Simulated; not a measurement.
# Co4Cr2Ga2, a composed functional: a self-consistent calculation at fixed positions

Program: an electronic-structure code (development build), plane waves with its own PAW datasets. The cell is strained, with displaced atoms. It was generated, and needn't be a real material.

## Input

Lengths are in Å, energies in eV and positions fractional. Keys for the starting density, mixing and convergence are left out.

```yaml
crystal:
  lattice:
    - [-5.783099, 2.884849, 2.757578]
    - [2.937278, -0.039129, 2.888163]
    - [2.875899, 2.831296, 0.02225]
  atoms:
    - { symbol: Co, position: [0.126306, 0.372795, 0.368976] }
    - { symbol: Co, position: [0.629092, 0.87548, 0.883093] }
    - { symbol: Co, position: [0.369997, 0.140036, 0.119916] }
    - { symbol: Co, position: [0.883723, 0.63539, 0.626329] }
    - { symbol: Cr, position: [0.001363, 0.033797, 0.994277] }
    - { symbol: Cr, position: [0.50173, 0.504245, 0.499595] }
    - { symbol: Ga, position: [0.252703, 0.745684, 0.750801] }
    - { symbol: Ga, position: [0.752814, 0.258365, 0.245165] }
kpoints:
  mp_grid: { grid: [3, 5, 5], shift: [0.0, 0.5, 0.5] }
magnetization:
  spin_polarized: false
scf:
  occupations: { method: fermi_dirac, width: 0.1135 }
  lower_state_search: "off"
hamiltonian:
  pseudopotentials: { kind: paw }
  xc: { exchange: { slater: 0.81, rpw86: 0.19 }, correlation: pbe }
basis:
  ecutwfc: 420
```

## Result

- Free energy: -34259.6000 eV per cell, -4282.4500 eV per atom (its zero depends on the PAW datasets)
- Energy extrapolated to zero smearing: -34259.2271 eV per cell
- Valence electrons: 122
- k-points at the start of the run: 38
- Spin: not polarised

Electrons near each atom are the smooth valence density's integral over a sphere (radii in Å: Co 1.39, Cr 1.40, Ga 1.40). The spheres may overlap, only waves up to 11 Å⁻¹ are summed, and the values aren't ionic charges.

| Atom | Electrons |
|---|---|
| Co 1 | 16.97 |
| Co 2 | 16.93 |
| Co 3 | 16.94 |
| Co 4 | 16.95 |
| Cr 5 | 13.67 |
| Cr 6 | 13.57 |
| Ga 7 | 12.56 |
| Ga 8 | 12.51 |

Long-wave Fourier components of the smooth valence density, as the integral over the cell of the density times exp(-iG·r), in electrons:

| h k l | d, Å | Re | Im |
|---|---|---|---|
| 1 0 0 | 6.574 | 1.17 | -0.76 |
| 1 -1 -1 | 3.491 | 0.13 | 3.21 |
| 0 1 0 | 3.482 | -1.15 | -2.31 |
| 0 0 1 | 3.434 | 1.56 | -0.12 |
| 1 -1 0 | 3.370 | 3.03 | 2.39 |
| 0 1 1 | 3.310 | -1.17 | -1.97 |
| 2 0 0 | 3.287 | 0.48 | 0.19 |
| 1 0 -1 | 3.276 | 0.40 | -0.01 |
| 2 -1 -1 | 2.898 | -13.4 | 0.57 |
| 1 0 1 | 2.854 | -13.3 | 0.67 |
| 1 1 0 | 2.849 | -13.5 | -0.33 |
| 2 -1 0 | 2.674 | -1.24 | -0.01 |
| 1 1 1 | 2.610 | -2.38 | -0.95 |
| 2 0 -1 | 2.601 | -1.02 | -1.74 |

This state isn't known to be the ground state. Spin polarisation was switched off, and a magnetic state may lie much lower.
